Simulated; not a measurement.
# N2SbTh2, PBE0: a self-consistent calculation at fixed positions

Program: an electronic-structure code (development build), plane waves with its own PAW datasets. The cell matches entry 2106251 of the Crystallography Open Database, at 0.970 times its volume per atom.

## Input

Lengths are in Å, energies in eV and positions fractional. Keys for the starting density, mixing and convergence are left out.

```yaml
crystal:
  lattice:
    - [0.0, 4.008673, 0.0]
    - [4.008673, 0.0, 0.0]
    - [2.004337, 2.004337, -6.717423]
  atoms:
    - { symbol: "N", position: [0.25, 0.75, 0.5] }
    - { symbol: "N", position: [0.75, 0.25, 0.5] }
    - { symbol: Sb, position: [0.0, 0.0, 0.0] }
    - { symbol: Th, position: [0.344, 0.344, 0.312] }
    - { symbol: Th, position: [0.656, 0.656, 0.688] }
kpoints:
  mp_grid: { grid: [3, 3, 2], shift: [0, 0, 0] }
magnetization:
  spin_polarized: false
scf:
  occupations: { method: gaussian, width: 0.0487 }
hamiltonian:
  pseudopotentials: { kind: paw }
  xc: pbe0
basis:
  ecutwfc: 420
```

## Result

The hybrid ran on the mesh above. Its free energy and density were then corrected to a 5×5×3 mesh, by adding the change that a PBE run showed between the two meshes.

- Free energy: -33728.1592 eV per cell, -6745.6318 eV per atom (its zero depends on the PAW datasets)
- Valence electrons: 49
- k-points at the start of the run: 8
- Spin: not polarised

Electrons near each atom are the smooth valence density's integral over a sphere (radii in Å: N 1.02, Sb 1.40, Th 1.40). The spheres may overlap, only waves up to 11 Å⁻¹ are summed, and the values aren't ionic charges.

| Atom | Electrons |
|---|---|
| N 1 | 4.99 |
| N 2 | 4.99 |
| Sb 3 | 13.14 |
| Th 4 | 8.61 |
| Th 5 | 8.61 |

Long-wave Fourier components of the smooth valence density, as its integral over the cell times exp(-iG·r), in electrons:

| h k l | d, Å | Re | Im |
|---|---|---|---|
| 0 0 1 | 6.717 | -3.39 | 0.00 |
| 0 1 0 | 3.841 | 4.33 | 0.00 |
| 0 1 1 | 3.841 | 4.33 | 0.00 |
| 1 0 0 | 3.841 | 4.33 | 0.00 |
| 1 0 1 | 3.841 | 4.33 | 0.00 |
| 0 0 2 | 3.359 | 10.7 | 0.00 |
| 0 1 -1 | 2.987 | 16.3 | 0.00 |
| 1 0 -1 | 2.987 | 16.3 | 0.00 |
| 0 1 2 | 2.987 | 16.3 | 0.00 |
| 1 0 2 | 2.987 | 16.3 | 0.00 |
| 1 -1 0 | 2.835 | 8.48 | 0.00 |
| 1 1 1 | 2.835 | 8.48 | 0.00 |
| 1 1 0 | 2.612 | 11.9 | 0.00 |
| 1 -1 1 | 2.612 | 11.9 | 0.00 |

This state isn't known to be the ground state.
